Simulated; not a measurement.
# Tl4Br4, a composed functional: a self-consistent calculation at fixed positions

Program: an electronic-structure code (development build), plane waves with its own PAW datasets. The cell is a known structure type with other elements put in, at an estimated volume. It was generated, and needn't be a real material.

## Input

Lengths are in Å, energies in eV and positions fractional. Keys for the starting density, mixing and convergence are left out.

```yaml
crystal:
  lattice:
    - [4.763193, 0.0, 0.0]
    - [0.0, 4.763193, 0.0]
    - [0.0, 0.0, 11.366247]
  atoms:
    - { symbol: Tl, position: [0.0, 0.0, 0.116] }
    - { symbol: Tl, position: [0.5, 0.5, 0.616] }
    - { symbol: Tl, position: [0.5, 0.5, 0.384] }
    - { symbol: Tl, position: [0.0, 0.0, 0.884] }
    - { symbol: Br, position: [0.0, 0.0, 0.347] }
    - { symbol: Br, position: [0.5, 0.5, 0.847] }
    - { symbol: Br, position: [0.5, 0.5, 0.153] }
    - { symbol: Br, position: [0.0, 0.0, 0.653] }
kpoints:
  mp_grid: { grid: [3, 3, 1], shift: [0, 0, 0] }
magnetization:
  spin_polarized: false
scf:
  occupations: { method: fermi_dirac }
hamiltonian:
  pseudopotentials: { kind: paw }
  xc:
    exchange: pbe
    correlation: pbe
    exx: { coeff: 0.172, omega: 0.296 }
basis:
  ecutwfc: 420
```

## Result

The hybrid ran on the mesh above. Its free energy and density were then corrected to a 4×4×2 mesh, by adding the change that a PBE run showed between the two meshes.

- Free energy: -56926.4784 eV per cell, -7115.8098 eV per atom (its zero depends on the PAW datasets)
- Valence electrons: 80
- k-points at the start of the run: 3
- Spin: not polarised

Electrons near each atom are the smooth valence density's integral over a sphere (radii in Å: Tl 1.40, Br 1.40). The spheres may overlap, only waves up to 11 Å⁻¹ are summed, and the values aren't ionic charges.

| Atom | Electrons |
|---|---|
| Tl 1 | 11.33 |
| Tl 2 | 11.33 |
| Tl 3 | 11.33 |
| Tl 4 | 11.33 |
| Br 5 | 6.13 |
| Br 6 | 6.13 |
| Br 7 | 6.13 |
| Br 8 | 6.13 |

Long-wave Fourier components of the smooth valence density, as its integral over the cell times exp(-iG·r), in electrons:

| h k l | d, Å | Re | Im |
|---|---|---|---|
| 0 0 2 | 5.683 | -2.84 | 0.00 |
| 0 1 1 | 4.393 | 17.2 | 0.00 |
| 0 1 -1 | 4.393 | 17.2 | 0.00 |
| 1 0 1 | 4.393 | 17.2 | 0.00 |
| 1 0 -1 | 4.393 | 17.2 | 0.00 |
| 1 1 0 | 3.368 | 45.2 | 0.00 |
| 1 -1 0 | 3.368 | 45.2 | 0.00 |
| 0 1 3 | 2.965 | -4.67 | 0.00 |
| 0 1 -3 | 2.965 | -4.67 | 0.00 |
| 1 0 3 | 2.965 | -4.67 | 0.00 |
| 1 0 -3 | 2.965 | -4.67 | 0.00 |
| 1 1 2 | 2.897 | -0.49 | 0.00 |
| 1 1 -2 | 2.897 | -0.49 | 0.00 |
| 1 -1 2 | 2.897 | -0.49 | 0.00 |

This state isn't known to be the ground state.
